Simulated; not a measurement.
# V2Mn2Li2O8, PBE +U: a self-consistent calculation at fixed positions

Program: an electronic-structure code (development build), plane waves with its own PAW datasets. The cell is a known structure type with other elements put in, at an estimated volume. It was generated, and needn't be a real material.

## Input

Lengths are in Å, energies in eV and positions fractional. Keys for the starting density, mixing and convergence are left out.

```yaml
crystal:
  lattice:
    - [0.0, 5.89707318, 0.0]
    - [5.73670558, 0.0, 0.0]
    - [2.86835279, 2.9485371, -4.44056758]
  atoms:
    - { symbol: V, position: [0.625, 0.375, 0.25], spin: 2.0 }
    - { symbol: V, position: [0.375, 0.625, 0.75], spin: 2.0 }
    - { symbol: Mn, position: [0.0, 0.0, 0.0], spin: 4.5 }
    - { symbol: Mn, position: [0.5, 0.0, 0.0], spin: 4.5 }
    - { symbol: Li, position: [0.0, 0.0, 0.5] }
    - { symbol: Li, position: [0.0, 0.5, 0.5] }
    - { symbol: O, position: [0.25, 0.25, 0.5] }
    - { symbol: O, position: [0.75, 0.25, 0.5] }
    - { symbol: O, position: [0.75, 0.75, 0.5] }
    - { symbol: O, position: [0.25, 0.75, 0.5] }
    - { symbol: O, position: [0.25, 0.25, 0.0] }
    - { symbol: O, position: [0.25, 0.75, 0.0] }
    - { symbol: O, position: [0.75, 0.25, 0.0] }
    - { symbol: O, position: [0.75, 0.75, 0.0] }
kpoints:
  mp_grid: { grid: [4, 4, 4], shift: [0.0, 0.0, 0.0] }
magnetization:
  spin_polarized: true
scf:
  occupations: { method: tetrahedron }
hamiltonian:
  pseudopotentials: { kind: paw }
  xc: pbe
  hubbard:
    projectors: all-electron-ortho-atomic
    sites:
      - { species: Mn, l: d, u_eff: 2.2 }
      - { species: V, l: d, u_eff: 1.07 }
      - { species: O, l: p, u_eff: 3.09 }
basis:
  ecutwfc: 420
```

## Result

- Free energy: -18566.5128 eV per cell, -1326.1795 eV per atom (its zero depends on the PAW datasets)
- Valence electrons: 110
- k-points at the start of the run: 36 (the crystal's symmetry wasn't imposed)
- Spin: collinear
- Total spin moment of the cell: about 10.0 μB

Electrons near each atom are the smooth valence density's integral over a sphere (radii in Å: V 1.40, Mn 1.40, Li 1.40, O 0.95). The spheres may overlap, only waves up to 11 Å⁻¹ are summed, and the values aren't ionic charges. The spin moments are the program's own, from other spheres that don't overlap.

| Atom | Electrons | Spin moment, μB |
|---|---|---|
| V 1 | 13.34 | 0.44 |
| V 2 | 13.34 | 0.44 |
| Mn 3 | 14.39 | 3.91 |
| Mn 4 | 14.39 | 3.91 |
| Li 5 | 3.36 | 0.00 |
| Li 6 | 3.36 | 0.00 |
| O 7 | 5.68 | -0.02 |
| O 8 | 5.68 | -0.02 |
| O 9 | 5.68 | -0.02 |
| O 10 | 5.68 | -0.02 |
| O 11 | 5.77 | -0.03 |
| O 12 | 5.77 | -0.03 |
| O 13 | 5.77 | -0.03 |
| O 14 | 5.77 | -0.03 |

Long-wave Fourier components of the smooth valence density, as its integral over the cell times exp(-iG·r), in electrons:

| h k l | d, Å | Re | Im |
|---|---|---|---|
| 1 0 1 | 4.913 | 10.0 | 0.00 |
| 1 0 0 | 4.913 | -10.0 | 0.00 |
| 0 1 0 | 4.819 | 10.4 | 0.00 |
| 0 1 1 | 4.819 | 10.4 | 0.00 |
| 0 0 1 | 4.441 | 19.7 | 0.00 |
| 1 1 2 | 3.017 | -16.1 | 0.00 |
| 1 -1 1 | 3.017 | -16.1 | 0.00 |
| 1 1 0 | 3.017 | 16.1 | 0.00 |
| 1 -1 -1 | 3.017 | 16.1 | 0.00 |
| 2 0 1 | 2.949 | 0.69 | 0.00 |
| 0 2 1 | 2.868 | 32.0 | 0.00 |
| 1 0 2 | 2.646 | 14.0 | 0.00 |
| 1 0 -1 | 2.646 | -14.0 | 0.00 |
| 0 1 2 | 2.631 | 29.5 | 0.00 |

This state isn't known to be the ground state.
